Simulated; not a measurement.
# Cs2Mn2P2F2, r2SCAN: a self-consistent calculation at fixed positions

Program: an electronic-structure code (development build), plane waves with its own PAW datasets. The cell is a known structure type with other elements put in, then strained and with its atoms displaced. It was generated, and needn't be a real material.

## Input

Lengths are in Å, energies in eV and positions fractional. Keys for the starting density, mixing and convergence are left out.

```yaml
crystal:
  lattice:
    - [4.418886, 0.007662, -0.045494]
    - [0.007662, 4.353827, -0.079797]
    - [-0.103458, -0.181464, 10.020207]
  atoms:
    - { symbol: Cs, position: [0.233955, 0.239171, 0.325733] }
    - { symbol: Cs, position: [0.769064, 0.739973, 0.673088] }
    - { symbol: Mn, position: [0.252497, 0.768347, 0.008476] }
    - { symbol: Mn, position: [0.777998, 0.248596, 0.012235] }
    - { symbol: P, position: [0.72144, 0.728029, 0.152069] }
    - { symbol: P, position: [0.269946, 0.262297, 0.863928] }
    - { symbol: F, position: [0.285886, 0.722948, 0.493182] }
    - { symbol: F, position: [0.751963, 0.249466, 0.509506] }
kpoints:
  mp_grid: { grid: [4, 4, 2], shift: [0.0, 0.0, 0.0] }
magnetization:
  spin_polarized: false
scf:
  occupations: { method: fermi_dirac, width: 0.0303 }
  lower_state_search: "off"
hamiltonian:
  pseudopotentials: { kind: paw }
  xc: r2scan
basis:
  ecutwfc: 500
```

## Result

- Free energy: -22315.5207 eV per cell, -2789.4401 eV per atom (its zero depends on the PAW datasets)
- Energy extrapolated to zero smearing: -22315.4995 eV per cell
- Valence electrons: 72
- k-points at the start of the run: 20
- Spin: not polarised

Electrons near each atom are the smooth valence density's integral over a sphere (radii in Å: Cs 1.40, Mn 1.40, P 1.39, F 0.96). The spheres may overlap, only waves up to 11 Å⁻¹ are summed, and the values aren't ionic charges.

| Atom | Electrons |
|---|---|
| Cs 1 | 6.70 |
| Cs 2 | 6.70 |
| Mn 3 | 14.05 |
| Mn 4 | 14.04 |
| P 5 | 4.25 |
| P 6 | 4.19 |
| F 7 | 6.67 |
| F 8 | 6.67 |

Long-wave Fourier components of the smooth valence density, as its integral over the cell times exp(-iG·r), in electrons:

| h k l | d, Å | Re | Im |
|---|---|---|---|
| 0 0 1 | 10.014 | 12.9 | -2.05 |
| 0 0 2 | 5.007 | 30.4 | -3.47 |
| 1 0 0 | 4.418 | 0.82 | -0.06 |
| 0 1 0 | 4.352 | -0.16 | -0.19 |
| 1 0 -1 | 4.073 | 6.75 | -0.77 |
| 0 1 -1 | 4.045 | 5.87 | 0.20 |
| 1 0 1 | 4.012 | -2.24 | -0.47 |
| 0 1 1 | 3.939 | -1.52 | -0.66 |
| 1 0 -2 | 3.347 | -11.5 | -0.14 |
| 0 1 -2 | 3.345 | -7.85 | -0.71 |
| 0 0 3 | 3.338 | 13.3 | -3.33 |
| 1 0 2 | 3.280 | 11.5 | -0.81 |
| 0 1 2 | 3.227 | 8.18 | -0.19 |
| 1 1 0 | 3.105 | 22.2 | -4.09 |

This state isn't known to be the ground state.
